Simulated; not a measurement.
# PdTe, PBEsol: a self-consistent calculation at fixed positions

Program: an electronic-structure code (development build), plane waves with its own PAW datasets. The cell is a known structure type with other elements put in, at an estimated volume. It was generated, and needn't be a real material.

## Input

Lengths are in Å, energies in eV and positions fractional. Keys for the starting density, mixing and convergence are left out.

```yaml
crystal:
  lattice:
    - [0.0, 3.32622169, 3.32622169]
    - [3.32622169, 0.0, 3.32622169]
    - [3.32622169, 3.32622169, 0.0]
  atoms:
    - { symbol: Pd, position: [0.0, 0.0, 0.0], spin: 2.0 }
    - { symbol: Te, position: [0.25, 0.25, 0.25] }
kpoints:
  mp_grid: { grid: [5, 5, 5], shift: [0.0, 0.0, 0.0] }
magnetization:
  spin_polarized: true
scf:
  occupations: { method: fermi_dirac, width: 0.0103 }
hamiltonian:
  pseudopotentials: { kind: paw }
  xc: pbesol
basis:
  ecutwfc: 420
```

## Result

- Free energy: -13807.2811 eV per cell, -6903.6406 eV per atom (its zero depends on the PAW datasets)
- Energy extrapolated to zero smearing: -13807.2804 eV per cell
- Valence electrons: 34
- k-points at the start of the run: 10
- Spin: collinear
- Total spin moment of the cell: about 0.2 μB

Electrons near each atom are the smooth valence density's integral over a sphere (radii in Å: Pd 1.40, Te 1.40). The spheres may overlap, only waves up to 11 Å⁻¹ are summed, and the values aren't ionic charges. The spin moments are the program's own, from other spheres that don't overlap.

| Atom | Electrons | Spin moment, μB |
|---|---|---|
| Pd 1 | 16.98 | 0.09 |
| Te 2 | 13.90 | 0.04 |

Long-wave Fourier components of the smooth valence density, as its integral over the cell times exp(-iG·r), in electrons:

| h k l | d, Å | Re | Im |
|---|---|---|---|
| 0 0 1 | 3.841 | 13.6 | -11.2 |
| 0 1 0 | 3.841 | 13.6 | -11.2 |
| 1 0 0 | 3.841 | 13.6 | -11.2 |
| 1 1 1 | 3.841 | 13.6 | 11.2 |
| 0 1 1 | 3.326 | 2.38 | 0.00 |
| 1 0 1 | 3.326 | 2.38 | 0.00 |
| 1 1 0 | 3.326 | 2.38 | 0.00 |
| 0 1 -1 | 2.352 | 16.5 | 0.00 |
| 1 0 -1 | 2.352 | 16.5 | 0.00 |
| 1 1 2 | 2.352 | 16.5 | 0.00 |
| 1 2 1 | 2.352 | 16.5 | 0.00 |
| 1 -1 0 | 2.352 | 16.5 | 0.00 |
| 2 1 1 | 2.352 | 16.5 | 0.00 |
| 0 1 2 | 2.006 | 7.43 | 5.99 |

This state isn't known to be the ground state.
